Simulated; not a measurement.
# Fe2Se8Sc4, r2SCAN: a self-consistent calculation at fixed positions

Program: an electronic-structure code (development build), plane waves with its own PAW datasets. The cell is a known structure type with other elements put in, then strained and with its atoms displaced. It was generated, and needn't be a real material.

## Input

Lengths are in Å, energies in eV and positions fractional. Keys for the starting density, mixing and convergence are left out.

```yaml
crystal:
  lattice:
    - [0.088597, 5.385362, 5.397763]
    - [5.504269, 0.004572, 5.481788]
    - [5.493645, 5.458762, 0.015196]
  atoms:
    - { symbol: Fe, position: [0.140695, 0.124153, 0.109001] }
    - { symbol: Fe, position: [0.910398, 0.846528, 0.900265] }
    - { symbol: Se, position: [0.234394, 0.248667, 0.240674] }
    - { symbol: Se, position: [0.303737, 0.734846, 0.733971] }
    - { symbol: Se, position: [0.220156, 0.276316, 0.74409] }
    - { symbol: Se, position: [0.714353, 0.273966, 0.750965] }
    - { symbol: Se, position: [0.7311, 0.276543, 0.224285] }
    - { symbol: Se, position: [0.7415, 0.768692, 0.710023] }
    - { symbol: Se, position: [0.225687, 0.745811, 0.256266] }
    - { symbol: Se, position: [0.744312, 0.751117, 0.254313] }
    - { symbol: Sc, position: [0.515343, 0.536859, 0.419773] }
    - { symbol: Sc, position: [0.986081, 0.512336, 0.503209] }
    - { symbol: Sc, position: [0.451097, 0.527822, 0.033474] }
    - { symbol: Sc, position: [0.502431, 0.009275, 0.491933] }
kpoints:
  mp_grid: { grid: [3, 3, 3], shift: [0.5, 0.5, 0.0] }
magnetization:
  spin_polarized: false
scf:
  occupations: { method: fermi_dirac }
  lower_state_search: "off"
hamiltonian:
  pseudopotentials: { kind: paw }
  xc: r2scan
basis:
  ecutwfc: 500
```

## Result

- Free energy: -61372.3332 eV per cell, -4383.7381 eV per atom (its zero depends on the PAW datasets)
- Energy extrapolated to zero smearing: -61372.1277 eV per cell
- Valence electrons: 204
- k-points at the start of the run: 14
- Spin: not polarised

Electrons near each atom are the smooth valence density's integral over a sphere (radii in Å: Fe 1.40, Se 1.40, Sc 1.40). The spheres may overlap, only waves up to 11 Å⁻¹ are summed, and the values aren't ionic charges.

| Atom | Electrons |
|---|---|
| Fe 1 | 15.66 |
| Fe 2 | 15.29 |
| Se 3 | 15.22 |
| Se 4 | 15.25 |
| Se 5 | 15.18 |
| Se 6 | 15.00 |
| Se 7 | 15.23 |
| Se 8 | 15.19 |
| Se 9 | 15.40 |
| Se 10 | 15.38 |
| Sc 11 | 9.66 |
| Sc 12 | 9.65 |
| Sc 13 | 9.70 |
| Sc 14 | 9.57 |

Long-wave Fourier components of the smooth valence density, as its integral over the cell times exp(-iG·r), in electrons:

| h k l | d, Å | Re | Im |
|---|---|---|---|
| 1 1 1 | 6.317 | 6.36 | -0.70 |
| 0 1 0 | 6.311 | -6.39 | 5.92 |
| 0 0 1 | 6.294 | 2.16 | -7.55 |
| 1 0 0 | 6.182 | -1.27 | -3.53 |
| 0 1 1 | 5.454 | 1.62 | -5.16 |
| 1 1 0 | 5.431 | -1.78 | -2.93 |
| 1 0 1 | 5.419 | 4.47 | -5.86 |
| 1 2 1 | 3.884 | -25.7 | 8.54 |
| 1 1 2 | 3.872 | -27.6 | 9.93 |
| 0 1 -1 | 3.861 | 21.7 | -8.04 |
| 1 -1 0 | 3.816 | 25.1 | 0.37 |
| 1 0 -1 | 3.813 | 25.3 | -6.17 |
| 2 1 1 | 3.812 | -25.2 | -1.19 |
| 1 2 2 | 3.312 | -30.9 | -0.04 |

This state isn't known to be the ground state.
